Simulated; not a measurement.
# Ga2Sb4Tl2, a composed functional: a self-consistent calculation at fixed positions

Program: an electronic-structure code (development build), plane waves with its own PAW datasets. The cell is a known structure type with other elements put in, then strained and with its atoms displaced. It was generated, and needn't be a real material.

## Input

Lengths are in Å, energies in eV and positions fractional. Keys for the starting density, mixing and convergence are left out.

```yaml
crystal:
  lattice:
    - [0.008516, 0.092874, 6.860796]
    - [4.159199, -4.164412, 3.37861]
    - [4.086586, 4.100315, -3.368154]
  atoms:
    - { symbol: Ga, position: [0.747213, 0.505501, 0.496536] }
    - { symbol: Ga, position: [0.231301, 0.512216, 0.496458] }
    - { symbol: Sb, position: [0.687284, 0.492381, 0.834261] }
    - { symbol: Sb, position: [0.179109, 0.152674, 0.504516] }
    - { symbol: Sb, position: [0.342572, 0.500056, 0.151849] }
    - { symbol: Sb, position: [0.818267, 0.861005, 0.506369] }
    - { symbol: Tl, position: [0.290517, 0.970075, 0.024786] }
    - { symbol: Tl, position: [0.761179, 0.980828, 0.991438] }
kpoints:
  mp_grid: { grid: [2, 2, 2], shift: [0, 0, 0] }
magnetization:
  spin_polarized: false
scf:
  occupations: { method: fermi_dirac }
hamiltonian:
  pseudopotentials: { kind: paw }
  xc:
    exchange: pbe
    correlation: pbe
    exx: { coeff: 0.191, omega: 0.269 }
basis:
  ecutwfc: 420
```

## Result

The hybrid ran on the mesh above. Its free energy and density were then corrected to a 4×3×3 mesh, by adding the change that a PBE run showed between the two meshes.

- Free energy: -56409.6460 eV per cell, -7051.2057 eV per atom (its zero depends on the PAW datasets)
- Valence electrons: 112
- k-points at the start of the run: 8
- Spin: not polarised

Electrons near each atom are the smooth valence density's integral over a sphere (radii in Å: Ga 1.40, Sb 1.40, Tl 1.40). The spheres may overlap, only waves up to 11 Å⁻¹ are summed, and the values aren't ionic charges.

| Atom | Electrons |
|---|---|
| Ga 1 | 12.12 |
| Ga 2 | 11.96 |
| Sb 3 | 13.04 |
| Sb 4 | 13.02 |
| Sb 5 | 13.03 |
| Sb 6 | 13.05 |
| Tl 7 | 11.17 |
| Tl 8 | 11.17 |

Long-wave Fourier components of the smooth valence density, as its integral over the cell times exp(-iG·r), in electrons:

| h k l | d, Å | Re | Im |
|---|---|---|---|
| 0 1 0 | 5.914 | -11.9 | 3.32 |
| 0 0 1 | 5.824 | -13.5 | -0.12 |
| 1 0 0 | 5.373 | -1.82 | 1.57 |
| 1 1 0 | 5.280 | -1.16 | -0.45 |
| 1 0 -1 | 5.266 | 0.75 | -2.17 |
| 1 1 -1 | 5.232 | 1.65 | 1.33 |
| 0 1 -1 | 4.177 | 12.7 | 2.39 |
| 0 1 1 | 4.122 | 13.9 | 1.40 |
| 2 1 -1 | 3.429 | 3.88 | -3.12 |
| 1 -1 0 | 3.323 | 24.0 | 0.36 |
| 1 0 1 | 3.294 | -30.9 | 1.68 |
| 1 -1 -1 | 3.283 | -27.0 | 0.20 |
| 1 2 -1 | 3.259 | 28.0 | -1.35 |
| 1 1 1 | 3.259 | 25.5 | -0.92 |

This state isn't known to be the ground state.
